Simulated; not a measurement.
# CaCePb6, PBE: a self-consistent calculation at fixed positions

Program: an electronic-structure code (development build), plane waves with its own PAW datasets. The cell is a crystal's, with a point defect. It was generated, and needn't be a real material.

## Input

Lengths are in Å, energies in eV and positions fractional. Keys for the starting density, mixing and convergence are left out.

```yaml
crystal:
  lattice:
    - [10.063081, 0.086838, -0.143866]
    - [0.043419, 5.092093, -0.076888]
    - [-0.071933, -0.076888, 4.769421]
  atoms:
    - { symbol: Ca, position: [0.996901, 0.010339, 0.002276] }
    - { symbol: Ce, position: [0.507561, 0.994787, 0.013785] }
    - { symbol: Pb, position: [0.9979, 0.493653, 0.493239] }
    - { symbol: Pb, position: [0.496532, 0.502143, 0.507496] }
    - { symbol: Pb, position: [0.247998, 0.002613, 0.502478] }
    - { symbol: Pb, position: [0.745904, 8.2e-05, 0.495123] }
    - { symbol: Pb, position: [0.244306, 0.495811, 0.998899] }
    - { symbol: Pb, position: [0.741362, 0.501944, 0.990126] }
kpoints:
  mp_grid: { grid: [2, 4, 4], shift: [0.0, 0.5, 0.0] }
magnetization:
  spin_polarized: false
scf:
  occupations: { method: fermi_dirac }
  lower_state_search: "off"
hamiltonian:
  pseudopotentials: { kind: paw }
  xc: pbe
basis:
  ecutwfc: 420
```

## Result

- Free energy: -79833.5588 eV per cell, -9979.1948 eV per atom (its zero depends on the PAW datasets)
- Energy extrapolated to zero smearing: -79833.3853 eV per cell
- Valence electrons: 106
- k-points at the start of the run: 16
- Spin: not polarised

Electrons near each atom are the smooth valence density's integral over a sphere (radii in Å: Ca 1.40, Ce 1.40, Pb 1.40). The spheres may overlap, only waves up to 11 Å⁻¹ are summed, and the values aren't ionic charges.

| Atom | Electrons |
|---|---|
| Ca 1 | 8.40 |
| Ce 2 | 9.31 |
| Pb 3 | 12.00 |
| Pb 4 | 12.04 |
| Pb 5 | 12.01 |
| Pb 6 | 12.04 |
| Pb 7 | 12.00 |
| Pb 8 | 12.02 |

Long-wave Fourier components of the smooth valence density, as its integral over the cell times exp(-iG·r), in electrons:

| h k l | d, Å | Re | Im |
|---|---|---|---|
| 1 0 0 | 10.059 | -1.97 | 0.58 |
| 0 1 0 | 5.090 | -5.90 | -0.86 |
| 2 0 0 | 5.029 | -5.82 | -2.52 |
| 0 0 1 | 4.766 | -5.90 | -0.17 |
| 1 1 0 | 4.572 | -0.75 | -0.70 |
| 1 -1 0 | 4.512 | 0.40 | 1.91 |
| 1 0 -1 | 4.356 | -0.10 | 0.95 |
| 1 0 1 | 4.260 | -0.11 | 0.16 |
| 2 1 0 | 3.607 | -5.52 | -0.22 |
| 2 -1 0 | 3.548 | -5.58 | 0.14 |
| 0 1 -1 | 3.534 | -5.45 | 1.40 |
| 2 0 -1 | 3.511 | -5.34 | -0.80 |
| 0 1 1 | 3.427 | -5.47 | -1.30 |
| 2 0 1 | 3.410 | -5.35 | -2.74 |

This state isn't known to be the ground state.
